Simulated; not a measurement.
# ThCl6Cs2, PBE: a self-consistent calculation at fixed positions

Program: an electronic-structure code (development build), plane waves with its own PAW datasets. The cell is strained, with displaced atoms. It was generated, and needn't be a real material.

## Input

Lengths are in Å, energies in eV and positions fractional. Keys for the starting density, mixing and convergence are left out.

```yaml
crystal:
  lattice:
    - [7.559903, 0.013948, 0.026572]
    - [-3.767872, 6.537841, -0.02235]
    - [0.021072, -0.0083, 5.95977]
  atoms:
    - { symbol: Th, position: [0.014528, 0.023181, 0.980012] }
    - { symbol: Cl, position: [0.150465, 0.871029, 0.222048] }
    - { symbol: Cl, position: [0.20375, 0.360829, 0.275567] }
    - { symbol: Cl, position: [0.632493, 0.826878, 0.275763] }
    - { symbol: Cl, position: [0.848788, 0.176925, 0.714214] }
    - { symbol: Cl, position: [0.374107, 0.14717, 0.729892] }
    - { symbol: Cl, position: [0.842204, 0.643426, 0.742864] }
    - { symbol: Cs, position: [0.35565, 0.679003, 0.748344] }
    - { symbol: Cs, position: [0.683567, 0.376445, 0.245438] }
kpoints:
  mp_grid: { grid: [3, 3, 3], shift: [0.0, 0.5, 0.0] }
magnetization:
  spin_polarized: false
scf:
  occupations: { method: fermi_dirac }
  lower_state_search: "off"
hamiltonian:
  pseudopotentials: { kind: paw }
  xc: pbe
basis:
  ecutwfc: 420
```

## Result

- Free energy: -31070.5295 eV per cell, -3452.2811 eV per atom (its zero depends on the PAW datasets)
- Energy extrapolated to zero smearing: -31070.5295 eV per cell
- Valence electrons: 72
- k-points at the start of the run: 14
- Spin: not polarised

Electrons near each atom are the smooth valence density's integral over a sphere (radii in Å: Th 1.40, Cl 1.28, Cs 1.40). The spheres may overlap, only waves up to 11 Å⁻¹ are summed, and the values aren't ionic charges.

| Atom | Electrons |
|---|---|
| Th 1 | 8.57 |
| Cl 2 | 6.36 |
| Cl 3 | 6.21 |
| Cl 4 | 6.19 |
| Cl 5 | 6.25 |
| Cl 6 | 6.21 |
| Cl 7 | 6.21 |
| Cs 8 | 6.69 |
| Cs 9 | 6.69 |

Long-wave Fourier components of the smooth valence density, as its integral over the cell times exp(-iG·r), in electrons:

| h k l | d, Å | Re | Im |
|---|---|---|---|
| 1 0 0 | 6.557 | 5.70 | -0.45 |
| 0 1 0 | 6.545 | 6.76 | -0.31 |
| 1 -1 0 | 6.536 | 7.86 | -1.40 |
| 0 0 1 | 5.960 | 5.31 | 1.11 |
| 1 0 1 | 4.421 | 5.97 | -0.74 |
| 1 -1 1 | 4.420 | 6.14 | -5.76 |
| 0 1 -1 | 4.413 | 5.78 | -0.99 |
| 0 1 1 | 4.400 | 7.05 | 2.63 |
| 1 0 -1 | 4.400 | 8.10 | -2.61 |
| 1 -1 -1 | 4.387 | 5.71 | 0.95 |
| 1 1 0 | 3.785 | 4.90 | -4.40 |
| 2 -1 0 | 3.780 | 6.36 | -3.76 |
| 1 -2 0 | 3.773 | 5.02 | -0.21 |
| 2 0 0 | 3.279 | -6.62 | 1.42 |

This state isn't known to be the ground state.
